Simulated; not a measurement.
# Fe2O4, PBE +U with spin-orbit coupling: a self-consistent calculation at fixed positions

Program: an electronic-structure code (development build), plane waves with its own PAW datasets. The cell is a known structure type with other elements put in, then strained and with its atoms displaced. It was generated, and needn't be a real material.

## Input

Lengths are in Å, energies in eV and positions fractional. Keys for the starting density, mixing and convergence are left out.

```yaml
crystal:
  lattice:
    - [4.457054, -0.060365, -0.031856]
    - [-0.060365, 4.702666, -0.011025]
    - [-0.018156, -0.006284, 2.646217]
  atoms:
    - { symbol: Fe, position: [0.995589, 0.998517, 0.0135], spin: 4, spin_axis: [-0.00686, -0.00237, 0.99997] }
    - { symbol: Fe, position: [0.504795, 0.495842, 0.512805], spin: -4, spin_axis: [-0.00686, -0.00237, 0.99997] }
    - { symbol: O, position: [0.294657, 0.31166, 0.011376] }
    - { symbol: O, position: [0.199778, 0.786154, 0.507174] }
    - { symbol: O, position: [0.700646, 0.693611, 0.995656] }
    - { symbol: O, position: [0.804116, 0.202032, 0.505699] }
kpoints:
  mp_grid: { grid: [4, 4, 7], shift: [0.5, 0.0, 0.5] }
magnetization:
  noncollinear: true
  spin_orbit: true
scf:
  occupations: { method: fermi_dirac }
hamiltonian:
  pseudopotentials: { kind: paw_fr }
  xc: pbe
  hubbard:
    projectors: all-electron-ortho-atomic
    sites: [{ species: Fe, l: d, u_eff: 2.72 }]
basis:
  ecutwfc: 420
```

## Result

- Free energy: -11223.6981 eV per cell, -1870.6164 eV per atom (its zero depends on the PAW datasets)
- Energy extrapolated to zero smearing: -11223.6772 eV per cell
- Valence electrons: 56
- k-points at the start of the run: 112
- Spin: spinor wavefunctions
- Total spin moment of the cell: about (3.4, 2.0, -0.8) μB

Electrons near each atom are the smooth valence density's integral over a sphere (radii in Å: Fe 1.40, O 0.95). The spheres may overlap, only waves up to 11 Å⁻¹ are summed, and the values aren't ionic charges. The spin moments are the program's own, under a smooth weight round each atom that overlaps its neighbours', so an atom can show some of a neighbour's spin and they needn't add up to the total.

| Atom | Electrons | Spin moment (x, y, z), μB |
|---|---|---|
| Fe 1 | 16.90 | 0.98, 2.61, 1.15 |
| Fe 2 | 17.32 | 1.95, -0.80, -1.86 |
| O 3 | 5.74 | 0.40, -0.01, -0.27 |
| O 4 | 5.67 | 0.24, 0.30, 0.05 |
| O 5 | 5.76 | 0.41, 0.01, -0.27 |
| O 6 | 5.71 | 0.27, 0.37, 0.08 |

Eigenvalues of the Hubbard occupation matrices (spin and orbital together):

- Fe 1 3d: 0.20 0.21 0.31 0.33 0.38 0.69 0.89 0.99 0.99 0.99
- Fe 2 3d: 0.22 0.25 0.32 0.34 0.40 0.62 0.86 0.99 0.99 0.99

Long-wave Fourier components of the smooth valence density, as its integral over the cell times exp(-iG·r), in electrons:

| h k l | d, Å | Re | Im |
|---|---|---|---|
| 0 1 0 | 4.701 | -1.08 | -0.05 |
| 1 0 0 | 4.456 | 0.33 | 0.67 |
| 1 -1 0 | 3.277 | 24.8 | 0.23 |
| 1 1 0 | 3.192 | 24.9 | 0.62 |
| 0 0 1 | 2.646 | 0.01 | 0.10 |
| 0 2 0 | 2.351 | 7.53 | 0.38 |
| 0 1 -1 | 2.311 | 14.6 | 1.75 |
| 0 1 1 | 2.301 | 13.9 | -1.09 |
| 1 0 -1 | 2.289 | 14.6 | 1.39 |
| 1 0 1 | 2.261 | 13.8 | -1.42 |
| 2 0 0 | 2.228 | 7.23 | -0.07 |
| 1 -2 0 | 2.102 | -7.63 | 1.08 |
| 1 -1 -1 | 2.066 | 11.4 | 0.95 |
| 1 2 0 | 2.057 | 6.70 | 0.17 |

This state isn't known to be the ground state.
